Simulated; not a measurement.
# PCuHf, a composed functional: a self-consistent calculation at fixed positions

Program: an electronic-structure code (development build), plane waves with its own PAW datasets. The cell is disordered. It was generated, and needn't be a real material.

## Input

Lengths are in Å, energies in eV and positions fractional. Keys for the starting density, mixing and convergence are left out.

```yaml
crystal:
  lattice:
    - [4.604357, 0.606199, 1.133007]
    - [0.586938, 4.064602, -0.211278]
    - [0.272182, -0.361344, 4.680624]
  atoms:
    - { symbol: P, position: [0.016348, 0.486771, 0.005196] }
    - { symbol: Cu, position: [0.424551, 0.459414, 0.303119] }
    - { symbol: Hf, position: [0.701228, 0.929965, 0.66164] }
kpoints:
  mp_grid: { grid: [4, 5, 4], shift: [0.0, 0.0, 0.0] }
magnetization:
  spin_polarized: false
scf:
  occupations: { method: fermi_dirac }
  lower_state_search: "off"
hamiltonian:
  pseudopotentials: { kind: paw }
  xc: { exchange: { slater: 0.58, pbe: 0.42 }, correlation: pbe }
basis:
  ecutwfc: 420
```

## Result

- Free energy: -22823.2903 eV per cell, -7607.7634 eV per atom (its zero depends on the PAW datasets)
- Energy extrapolated to zero smearing: -22823.2496 eV per cell
- Valence electrons: 50
- k-points at the start of the run: 42
- Spin: not polarised

Electrons near each atom are the smooth valence density's integral over a sphere (radii in Å: P 1.39, Cu 1.40, Hf 1.40). The spheres may overlap, only waves up to 11 Å⁻¹ are summed, and the values aren't ionic charges.

| Atom | Electrons |
|---|---|
| P 1 | 4.02 |
| Cu 2 | 18.10 |
| Hf 3 | 23.43 |

Long-wave Fourier components of the smooth valence density, as its integral over the cell times exp(-iG·r), in electrons:

| h k l | d, Å | Re | Im |
|---|---|---|---|
| 0 0 1 | 4.417 | -13.3 | 1.95 |
| 1 0 0 | 4.378 | -17.9 | 12.0 |
| 0 1 0 | 3.897 | -0.27 | 4.19 |
| 1 0 1 | 3.782 | -12.3 | 0.57 |
| 1 1 0 | 3.470 | -3.48 | 24.0 |
| 0 1 -1 | 3.272 | 4.34 | -30.7 |
| 1 1 1 | 2.834 | -0.41 | -28.9 |
| 1 0 -1 | 2.702 | 26.8 | -13.6 |
| 0 1 1 | 2.665 | -13.3 | 22.1 |
| 1 1 -1 | 2.634 | 2.47 | 9.63 |
| 1 -1 1 | 2.608 | -16.8 | -19.6 |
| 1 -1 0 | 2.557 | 14.2 | 18.1 |
| 1 0 2 | 2.293 | 26.7 | -4.63 |
| 2 0 1 | 2.277 | 20.6 | -15.7 |

This state isn't known to be the ground state.
